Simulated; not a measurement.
# Ce2H2Ge2Co2, a composed functional: a self-consistent calculation at fixed positions

Program: an electronic-structure code (development build), plane waves with its own PAW datasets. The cell is disordered. It was generated, and needn't be a real material.

## Input

Lengths are in Å, energies in eV and positions fractional. Keys for the starting density, mixing and convergence are left out.

```yaml
crystal:
  lattice:
    - [5.176597, -0.113862, 0.776554]
    - [-0.307374, 5.358358, 0.011817]
    - [-0.356627, 0.284723, 5.053845]
  atoms:
    - { symbol: Ce, position: [0.316559, 0.73755, 0.434708] }
    - { symbol: Ce, position: [0.258368, 0.278905, 0.986438] }
    - { symbol: H, position: [0.683405, 0.952115, 0.179668] }
    - { symbol: H, position: [0.714304, 0.283483, 0.904001] }
    - { symbol: Ge, position: [0.592025, 0.748368, 0.910516] }
    - { symbol: Ge, position: [0.042206, 0.765369, 0.955302] }
    - { symbol: Co, position: [0.74149, 0.422719, 0.270928] }
    - { symbol: Co, position: [0.834549, 0.996919, 0.505875] }
kpoints:
  mp_grid: { grid: [4, 4, 4], shift: [0.5, 0.5, 0.5] }
magnetization:
  spin_polarized: false
scf:
  occupations: { method: gaussian, width: 0.0398 }
  lower_state_search: "off"
hamiltonian:
  pseudopotentials: { kind: paw }
  xc: { exchange: { rpw86: 0.48, pbe: 0.52 }, correlation: pbe }
basis:
  ecutwfc: 420
```

## Result

- Free energy: -32133.6862 eV per cell, -4016.7108 eV per atom (its zero depends on the PAW datasets)
- Energy extrapolated to zero smearing: -32133.6807 eV per cell
- Valence electrons: 88
- k-points at the start of the run: 32
- Spin: not polarised

Electrons near each atom are the smooth valence density's integral over a sphere (radii in Å: Ce 1.40, H 0.66, Ge 1.40, Co 1.39). The spheres may overlap, only waves up to 11 Å⁻¹ are summed, and the values aren't ionic charges.

| Atom | Electrons |
|---|---|
| Ce 1 | 9.43 |
| Ce 2 | 9.35 |
| H 3 | 0.62 |
| H 4 | 0.56 |
| Ge 5 | 13.19 |
| Ge 6 | 13.18 |
| Co 7 | 16.33 |
| Co 8 | 16.34 |

Long-wave Fourier components of the smooth valence density, as its integral over the cell times exp(-iG·r), in electrons:

| h k l | d, Å | Re | Im |
|---|---|---|---|
| 0 1 0 | 5.338 | 1.23 | 17.1 |
| 1 0 0 | 5.202 | 4.04 | 17.4 |
| 0 0 1 | 5.047 | 6.36 | -7.58 |
| 1 -1 0 | 3.891 | 5.56 | 1.89 |
| 0 1 1 | 3.800 | -23.6 | 19.9 |
| 1 0 1 | 3.781 | 6.56 | -11.5 |
| 1 1 0 | 3.580 | 12.0 | 1.12 |
| 0 1 -1 | 3.548 | -0.25 | -3.92 |
| 1 0 -1 | 3.482 | -12.1 | -11.4 |
| 1 -1 1 | 3.099 | -6.92 | -3.50 |
| 1 1 1 | 3.072 | -26.1 | -14.5 |
| 1 -1 -1 | 3.065 | 16.8 | -22.8 |
| 1 1 -1 | 2.788 | -5.47 | 3.67 |
| 0 2 0 | 2.669 | -6.48 | 13.0 |

This state isn't known to be the ground state.
